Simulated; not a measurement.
# SrGaHSiCd2V6, PBEsol: a self-consistent calculation at fixed positions

Program: an electronic-structure code (development build), plane waves with its own PAW datasets. The cell is a stack of two films. It was generated, and needn't be a real material.

## Input

Lengths are in Å, energies in eV and positions fractional. Keys for the starting density, mixing and convergence are left out.

```yaml
crystal:
  lattice:
    - [4.456767, -0.009068, -0.003638]
    - [0.009877, -4.859875, 0.000639]
    - [-0.011444, -0.001847, 14.022507]
  atoms:
    - { symbol: Sr, position: [0.143247, 0.37825, 0.113449] }
    - { symbol: Ga, position: [0.716969, 0.862981, 0.028789] }
    - { symbol: H, position: [0.678584, 0.508493, 0.030088] }
    - { symbol: Si, position: [0.63467, 0.960772, 0.191697] }
    - { symbol: Cd, position: [0.99822, 0.025611, 0.325054] }
    - { symbol: Cd, position: [0.012475, 0.062208, 0.696278] }
    - { symbol: V, position: [0.489652, 0.054043, 0.51332] }
    - { symbol: V, position: [0.48075, 0.054497, 0.883485] }
    - { symbol: V, position: [0.50453, 0.578397, 0.344309] }
    - { symbol: V, position: [0.445948, 0.488132, 0.696774] }
    - { symbol: V, position: [0.008813, 0.564102, 0.504781] }
    - { symbol: V, position: [0.980704, 0.51954, 0.893915] }
kpoints:
  mp_grid: { grid: [4, 4, 2], shift: [0.5, 0.5, 0.0] }
magnetization:
  spin_polarized: false
scf:
  occupations: { method: fermi_dirac }
  lower_state_search: "off"
hamiltonian:
  pseudopotentials: { kind: paw }
  xc: pbesol
basis:
  ecutwfc: 420
```

## Result

- Free energy: -41535.0638 eV per cell, -3461.2553 eV per atom (its zero depends on the PAW datasets)
- Energy extrapolated to zero smearing: -41534.6403 eV per cell
- Valence electrons: 146
- k-points at the start of the run: 16
- Spin: not polarised

Electrons near each atom are the smooth valence density's integral over a sphere (radii in Å: Sr 1.40, Ga 1.40, H 0.66, Si 1.40, Cd 1.40, V 1.40). The spheres may overlap, only waves up to 11 Å⁻¹ are summed, and the values aren't ionic charges.

| Atom | Electrons |
|---|---|
| Sr 1 | 8.04 |
| Ga 2 | 12.24 |
| H 3 | 0.62 |
| Si 4 | 3.19 |
| Cd 5 | 18.71 |
| Cd 6 | 18.60 |
| V 7 | 11.46 |
| V 8 | 11.60 |
| V 9 | 11.52 |
| V 10 | 11.47 |
| V 11 | 11.48 |
| V 12 | 11.54 |

Long-wave Fourier components of the smooth valence density, as its integral over the cell times exp(-iG·r), in electrons:

| h k l | d, Å | Re | Im |
|---|---|---|---|
| 0 0 1 | 14.023 | -10.5 | 8.01 |
| 0 0 2 | 7.011 | -0.50 | 12.6 |
| 0 1 0 | 4.860 | 15.8 | -2.37 |
| 0 0 3 | 4.674 | 22.9 | -3.22 |
| 0 1 1 | 4.592 | 7.55 | 1.66 |
| 0 1 -1 | 4.591 | -10.9 | 5.07 |
| 1 0 0 | 4.457 | 12.8 | 2.33 |
| 1 0 -1 | 4.249 | -8.69 | 12.0 |
| 1 0 1 | 4.245 | 1.66 | 8.67 |
| 0 1 2 | 3.995 | -13.0 | 13.2 |
| 0 1 -2 | 3.994 | -1.49 | 10.8 |
| 1 0 -2 | 3.764 | -6.84 | 12.0 |
| 1 0 2 | 3.758 | -13.0 | 8.96 |
| 0 0 4 | 3.506 | -2.29 | -1.88 |

This state isn't known to be the ground state.
